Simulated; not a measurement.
# PaNa3F8, a composed functional: a self-consistent calculation at fixed positions

Program: an electronic-structure code (development build), plane waves with its own PAW datasets. The cell matches entry 4337364 of the Crystallography Open Database, at 1.030 times its volume per atom.

## Input

Lengths are in Å, energies in eV and positions fractional. Keys for the starting density, mixing and convergence are left out.

```yaml
crystal:
  lattice:
    - [0.0, 5.494979, 0.0]
    - [5.494979, 0.0, 0.0]
    - [2.74749, 2.74749, -5.477408]
  atoms:
    - { symbol: Pa, position: [0.0, 0.0, 0.0] }
    - { symbol: Na, position: [0.25, 0.75, 0.5] }
    - { symbol: Na, position: [0.75, 0.25, 0.5] }
    - { symbol: Na, position: [0.5, 0.5, 0.0] }
    - { symbol: F, position: [0.35021, 0.35021, 0.76618] }
    - { symbol: F, position: [0.35021, 0.88361, 0.76618] }
    - { symbol: F, position: [0.88361, 0.88361, 0.76618] }
    - { symbol: F, position: [0.88361, 0.35021, 0.76618] }
    - { symbol: F, position: [0.64979, 0.11639, 0.23382] }
    - { symbol: F, position: [0.64979, 0.64979, 0.23382] }
    - { symbol: F, position: [0.11639, 0.64979, 0.23382] }
    - { symbol: F, position: [0.11639, 0.11639, 0.23382] }
kpoints:
  mp_grid: { grid: [4, 4, 4], shift: [0.0, 0.0, 0.5] }
magnetization:
  spin_polarized: false
scf:
  occupations: { method: cold, width: 0.0814 }
  lower_state_search: "off"
hamiltonian:
  pseudopotentials: { kind: paw }
  xc: { exchange: { slater: 0.53, pbe: 0.47 }, correlation: pbesol }
total_charge: 1
basis:
  ecutwfc: 420
```

## Result

- Free energy: -24225.2011 eV per cell, -2018.7668 eV per atom (its zero depends on the PAW datasets)
- Energy extrapolated to zero smearing: -24225.2094 eV per cell
- Valence electrons: 95
- k-points at the start of the run: 11
- Spin: not polarised

Electrons near each atom are the smooth valence density's integral over a sphere (radii in Å: Pa 1.40, Na 1.40, F 0.96). The spheres may overlap, only waves up to 11 Å⁻¹ are summed, and the values aren't ionic charges.

| Atom | Electrons |
|---|---|
| Pa 1 | 9.71 |
| Na 2 | 8.28 |
| Na 3 | 8.28 |
| Na 4 | 8.28 |
| F 5 | 6.63 |
| F 6 | 6.63 |
| F 7 | 6.63 |
| F 8 | 6.63 |
| F 9 | 6.63 |
| F 10 | 6.63 |
| F 11 | 6.63 |
| F 12 | 6.63 |

Long-wave Fourier components of the smooth valence density, as its integral over the cell times exp(-iG·r), in electrons:

| h k l | d, Å | Re | Im |
|---|---|---|---|
| 0 0 1 | 5.477 | 6.31 | 0.00 |
| 0 1 0 | 4.912 | 4.50 | 0.00 |
| 0 1 1 | 4.912 | 4.50 | 0.00 |
| 1 0 0 | 4.912 | 4.50 | 0.00 |
| 1 0 1 | 4.912 | 4.50 | 0.00 |
| 1 -1 0 | 3.885 | -0.15 | 0.00 |
| 1 1 1 | 3.885 | -0.15 | 0.00 |
| 1 -1 -1 | 3.169 | 25.6 | 0.00 |
| 1 1 0 | 3.169 | 25.6 | 0.00 |
| 1 1 2 | 3.169 | 25.6 | 0.00 |
| 1 -1 1 | 3.169 | 25.6 | 0.00 |
| 0 1 2 | 3.041 | -4.71 | 0.00 |
| 0 1 -1 | 3.041 | -4.71 | 0.00 |
| 1 0 2 | 3.041 | -4.71 | 0.00 |

This state isn't known to be the ground state.
